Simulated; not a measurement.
# Al10Se4, r2SCAN: a self-consistent calculation at fixed positions

Program: an electronic-structure code (development build), plane waves with its own PAW datasets. The cell is a known structure type with other elements put in, then strained and with its atoms displaced. It was generated, and needn't be a real material.

## Input

Lengths are in Å, energies in eV and positions fractional. Keys for the starting density, mixing and convergence are left out.

```yaml
crystal:
  lattice:
    - [0.044607, 5.298381, -0.271093]
    - [6.599622, -2.592747, -0.05182]
    - [0.941398, 0.30342, -5.847028]
  atoms:
    - { symbol: Al, position: [0.557159, 0.011869, 0.748767] }
    - { symbol: Al, position: [0.448806, 0.994301, 0.249527] }
    - { symbol: Al, position: [0.162247, 0.205701, 0.563784] }
    - { symbol: Al, position: [0.983608, 0.802033, 0.931455] }
    - { symbol: Al, position: [0.821852, 0.797145, 0.414571] }
    - { symbol: Al, position: [0.016668, 0.184943, 0.069142] }
    - { symbol: Se, position: [0.397815, 0.231388, 0.850859] }
    - { symbol: Se, position: [0.19779, 0.787525, 0.644329] }
    - { symbol: Se, position: [0.609948, 0.793522, 0.131396] }
    - { symbol: Se, position: [0.813714, 0.194809, 0.364417] }
    - { symbol: Al, position: [0.784089, 0.426246, 0.70266] }
    - { symbol: Al, position: [0.369943, 0.576721, 0.814908] }
    - { symbol: Al, position: [0.180455, 0.559084, 0.30865] }
    - { symbol: Al, position: [0.624287, 0.42704, 0.172507] }
kpoints:
  mp_grid: { grid: [4, 3, 3], shift: [0.5, 0.0, 0.5] }
magnetization:
  spin_polarized: false
scf:
  occupations: { method: fermi_dirac }
  lower_state_search: "off"
hamiltonian:
  pseudopotentials: { kind: paw }
  xc: r2scan
basis:
  ecutwfc: 500
```

## Result

- Free energy: -27298.1314 eV per cell, -1949.8665 eV per atom (its zero depends on the PAW datasets)
- Energy extrapolated to zero smearing: -27298.0416 eV per cell
- Valence electrons: 94
- k-points at the start of the run: 18
- Spin: not polarised

Electrons near each atom are the smooth valence density's integral over a sphere (radii in Å: Al 1.40, Se 1.40). The spheres may overlap, only waves up to 11 Å⁻¹ are summed, and the values aren't ionic charges.

| Atom | Electrons |
|---|---|
| Al 1 | 2.90 |
| Al 2 | 2.98 |
| Al 3 | 2.54 |
| Al 4 | 3.04 |
| Al 5 | 2.54 |
| Al 6 | 3.05 |
| Se 7 | 16.10 |
| Se 8 | 15.95 |
| Se 9 | 16.06 |
| Se 10 | 16.01 |
| Al 11 | 2.71 |
| Al 12 | 2.48 |
| Al 13 | 2.35 |
| Al 14 | 2.28 |

Long-wave Fourier components of the smooth valence density, as its integral over the cell times exp(-iG·r), in electrons:

| h k l | d, Å | Re | Im |
|---|---|---|---|
| 0 1 0 | 6.508 | 13.2 | -0.16 |
| 0 0 1 | 5.796 | 0.44 | 1.37 |
| 1 -1 0 | 4.892 | -8.74 | 2.63 |
| 1 0 0 | 4.889 | -11.1 | 0.41 |
| 0 1 1 | 4.794 | -0.88 | -1.27 |
| 1 0 1 | 4.081 | 11.5 | -0.96 |
| 0 1 -1 | 3.976 | -2.07 | 3.50 |
| 1 -1 1 | 3.783 | 47.1 | -0.65 |
| 1 -1 -1 | 3.695 | -8.80 | -0.16 |
| 1 0 -1 | 3.468 | -44.8 | 2.31 |
| 1 -2 0 | 3.353 | 2.68 | 5.79 |
| 1 1 0 | 3.350 | 5.09 | 2.33 |
| 0 2 0 | 3.254 | -38.8 | 1.13 |
| 1 1 1 | 3.203 | -36.0 | 1.54 |

This state isn't known to be the ground state.
